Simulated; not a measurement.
# Pb4Te2O10, PBEsol: a self-consistent calculation at fixed positions

Program: an electronic-structure code (development build), plane waves with its own PAW datasets. The cell is strained, with displaced atoms. It was generated, and needn't be a real material.

## Input

Lengths are in Å, energies in eV and positions fractional. Keys for the starting density, mixing and convergence are left out.

```yaml
crystal:
  lattice:
    - [-0.011113, 5.909507, -0.019847]
    - [6.744422, -2.967491, 0.002744]
    - [-2.433278, 2.981061, -6.449899]
  atoms:
    - { symbol: Pb, position: [0.306497, 0.395796, 0.81869] }
    - { symbol: Pb, position: [0.269666, 0.887429, 0.319602] }
    - { symbol: Pb, position: [0.61691, 0.034394, 0.81512] }
    - { symbol: Pb, position: [0.62005, 0.539165, 0.306281] }
    - { symbol: Te, position: [0.959668, 0.724907, 0.823243] }
    - { symbol: Te, position: [0.962681, 0.222382, 0.320554] }
    - { symbol: O, position: [0.694676, 0.506309, 0.932564] }
    - { symbol: O, position: [0.860093, 0.983514, 0.44601] }
    - { symbol: O, position: [0.246463, 0.900066, 0.677452] }
    - { symbol: O, position: [0.976184, 0.407705, 0.183242] }
    - { symbol: O, position: [0.085141, 0.466819, 0.541953] }
    - { symbol: O, position: [0.824277, 0.980808, 0.070037] }
    - { symbol: O, position: [0.591638, 0.23251, 0.448575] }
    - { symbol: O, position: [0.203116, 0.738019, 0.953985] }
    - { symbol: O, position: [0.290926, 0.215642, 0.190504] }
    - { symbol: O, position: [0.713792, 0.700094, 0.680218] }
kpoints:
  mp_grid: { grid: [4, 3, 3], shift: [0.0, 0.0, 0.0] }
magnetization:
  spin_polarized: false
scf:
  occupations: { method: gaussian, width: 0.2616 }
  lower_state_search: "off"
hamiltonian:
  pseudopotentials: { kind: paw }
  xc: pbesol
basis:
  ecutwfc: 420
```

## Result

- Free energy: -66422.7576 eV per cell, -4151.4224 eV per atom (its zero depends on the PAW datasets)
- Energy extrapolated to zero smearing: -66422.7576 eV per cell
- Valence electrons: 148
- k-points at the start of the run: 19
- Spin: not polarised

Electrons near each atom are the smooth valence density's integral over a sphere (radii in Å: Pb 1.40, Te 1.40, O 0.95). The spheres may overlap, only waves up to 11 Å⁻¹ are summed, and the values aren't ionic charges.

| Atom | Electrons |
|---|---|
| Pb 1 | 11.76 |
| Pb 2 | 11.77 |
| Pb 3 | 11.81 |
| Pb 4 | 11.81 |
| Te 5 | 14.59 |
| Te 6 | 14.96 |
| O 7 | 5.61 |
| O 8 | 5.53 |
| O 9 | 5.62 |
| O 10 | 5.60 |
| O 11 | 5.67 |
| O 12 | 5.60 |
| O 13 | 5.57 |
| O 14 | 5.60 |
| O 15 | 5.74 |
| O 16 | 5.57 |

Long-wave Fourier components of the smooth valence density, as the integral over the cell of the density times exp(-iG·r), in electrons:

| h k l | d, Å | Re | Im |
|---|---|---|---|
| 0 0 1 | 6.442 | -0.28 | -1.27 |
| 0 1 0 | 6.308 | -0.55 | 1.25 |
| 0 1 -1 | 5.598 | 19.1 | 10.4 |
| 1 -1 1 | 5.241 | 11.5 | -5.38 |
| 1 0 0 | 5.211 | 12.3 | 4.57 |
| 1 0 1 | 4.708 | -0.43 | -7.42 |
| 1 -1 0 | 4.692 | -0.06 | -4.88 |
| 0 1 1 | 3.877 | -25.8 | 5.62 |
| 1 -1 2 | 3.637 | -0.96 | 2.96 |
| 1 0 -1 | 3.611 | -0.35 | 5.19 |
| 1 -2 1 | 3.582 | -0.95 | 4.29 |
| 1 1 0 | 3.569 | 0.01 | 3.04 |
| 0 1 -2 | 3.393 | 1.04 | 1.30 |
| 0 2 -1 | 3.333 | 0.30 | -2.25 |

This state isn't known to be the ground state.
